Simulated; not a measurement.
# Hf2TiF4, PBE: a self-consistent calculation at fixed positions

Program: an electronic-structure code (development build), plane waves with its own PAW datasets. The cell is a known structure type with other elements put in, at an estimated volume. It was generated, and needn't be a real material.

## Input

Lengths are in Å, energies in eV and positions fractional. Keys for the starting density, mixing and convergence are left out.

```yaml
crystal:
  lattice:
    - [0.0, 3.74058649, 0.0]
    - [3.74058649, 0.0, 0.0]
    - [1.87029375, 1.87029375, -6.06737728]
  atoms:
    - { symbol: Hf, position: [0.355, 0.355, 0.29] }
    - { symbol: Hf, position: [0.645, 0.645, 0.71] }
    - { symbol: Ti, position: [0.0, 0.0, 0.0] }
    - { symbol: F, position: [0.5, 0.0, 0.0] }
    - { symbol: F, position: [0.0, 0.5, 0.0] }
    - { symbol: F, position: [0.152, 0.152, 0.696] }
    - { symbol: F, position: [0.848, 0.848, 0.304] }
kpoints:
  mp_grid: { grid: [5, 5, 3], shift: [0.5, 0.5, 0.5] }
magnetization:
  spin_polarized: false
scf:
  occupations: { method: fermi_dirac, width: 0.0402 }
  lower_state_search: "off"
hamiltonian:
  pseudopotentials: { kind: paw }
  xc: pbe
basis:
  ecutwfc: 420
```

## Result

- Free energy: -37170.6194 eV per cell, -5310.0885 eV per atom (its zero depends on the PAW datasets)
- Energy extrapolated to zero smearing: -37170.5999 eV per cell
- Valence electrons: 92
- k-points at the start of the run: 24
- Spin: not polarised

Electrons near each atom are the smooth valence density's integral over a sphere (radii in Å: Hf 1.40, Ti 1.40, F 0.96). The spheres may overlap, only waves up to 11 Å⁻¹ are summed, and the values aren't ionic charges.

| Atom | Electrons |
|---|---|
| Hf 1 | 23.84 |
| Hf 2 | 23.84 |
| Ti 3 | 13.18 |
| F 4 | 6.86 |
| F 5 | 6.86 |
| F 6 | 6.78 |
| F 7 | 6.78 |

Long-wave Fourier components of the smooth valence density, as its integral over the cell times exp(-iG·r), in electrons:

| h k l | d, Å | Re | Im |
|---|---|---|---|
| 0 0 1 | 6.067 | 7.41 | 0.00 |
| 0 1 1 | 3.575 | -8.54 | 0.00 |
| 1 0 0 | 3.575 | -8.54 | 0.00 |
| 0 1 0 | 3.575 | -8.54 | 0.00 |
| 1 0 1 | 3.575 | -8.54 | 0.00 |
| 0 0 2 | 3.034 | -20.5 | 0.00 |
| 0 1 2 | 2.746 | 27.0 | 0.00 |
| 0 1 -1 | 2.746 | 27.0 | 0.00 |
| 1 0 2 | 2.746 | 27.0 | 0.00 |
| 1 0 -1 | 2.746 | 27.0 | 0.00 |
| 1 1 1 | 2.645 | 38.4 | 0.00 |
| 1 -1 0 | 2.645 | 38.4 | 0.00 |
| 1 1 0 | 2.425 | -13.5 | 0.00 |
| 1 -1 1 | 2.425 | -13.5 | 0.00 |

This state isn't known to be the ground state.
